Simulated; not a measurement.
# BaB6, a composed functional: a self-consistent calculation at fixed positions

Program: an electronic-structure code (development build), plane waves with its own PAW datasets. The cell matches entry 1009052 of the Crystallography Open Database, at 1.002 times its volume per atom.

## Input

Lengths are in Å, energies in eV and positions fractional. Keys for the starting density, mixing and convergence are left out.

```yaml
crystal:
  lattice:
    - [4.271597, 0.0, 0.0]
    - [0.0, 4.271597, 0.0]
    - [0.0, 0.0, 4.271597]
  atoms:
    - { symbol: Ba, position: [0.0, 0.0, 0.0] }
    - { symbol: B, position: [0.207, 0.5, 0.5] }
    - { symbol: B, position: [0.5, 0.207, 0.5] }
    - { symbol: B, position: [0.793, 0.5, 0.5] }
    - { symbol: B, position: [0.5, 0.793, 0.5] }
    - { symbol: B, position: [0.5, 0.5, 0.207] }
    - { symbol: B, position: [0.5, 0.5, 0.793] }
kpoints:
  mp_grid: { grid: [3, 3, 3], shift: [0, 0, 0] }
magnetization:
  spin_polarized: false
scf:
  occupations: { method: gaussian, width: 0.0343 }
hamiltonian:
  pseudopotentials: { kind: paw }
  xc:
    exchange: hjs_pbesol
    correlation: pbesol
    exx: { coeff: 0.179, omega: 0.222 }
basis:
  ecutwfc: 420
```

## Result

The hybrid ran on the mesh above. Its free energy and density were then corrected to a 4×4×4 mesh, by adding the change that a PBEsol run showed between the two meshes.

- Free energy: -6806.5296 eV per cell, -972.3614 eV per atom (its zero depends on the PAW datasets)
- Valence electrons: 28
- k-points at the start of the run: 4
- Spin: not polarised

Electrons near each atom are the smooth valence density's integral over a sphere (radii in Å: Ba 1.40, B 1.15). The spheres may overlap, only waves up to 11 Å⁻¹ are summed, and the values aren't ionic charges.

| Atom | Electrons |
|---|---|
| Ba 1 | 7.42 |
| B 2 | 3.44 |
| B 3 | 3.44 |
| B 4 | 3.44 |
| B 5 | 3.44 |
| B 6 | 3.44 |
| B 7 | 3.44 |

Long-wave Fourier components of the smooth valence density, as its integral over the cell times exp(-iG·r), in electrons:

| h k l | d, Å | Re | Im |
|---|---|---|---|
| 0 0 1 | 4.272 | -1.60 | 0.00 |
| 0 1 0 | 4.272 | -1.60 | 0.00 |
| 1 0 0 | 4.272 | -1.60 | 0.00 |
| 0 1 1 | 3.021 | 4.78 | 0.00 |
| 0 1 -1 | 3.021 | 4.78 | 0.00 |
| 1 0 1 | 3.021 | 4.78 | 0.00 |
| 1 0 -1 | 3.021 | 4.78 | 0.00 |
| 1 1 0 | 3.021 | 4.78 | 0.00 |
| 1 -1 0 | 3.021 | 4.78 | 0.00 |
| 1 1 1 | 2.466 | 3.82 | 0.00 |
| 1 1 -1 | 2.466 | 3.82 | 0.00 |
| 1 -1 1 | 2.466 | 3.82 | 0.00 |
| 1 -1 -1 | 2.466 | 3.82 | 0.00 |
| 0 0 2 | 2.136 | 2.74 | 0.00 |

This state isn't known to be the ground state.
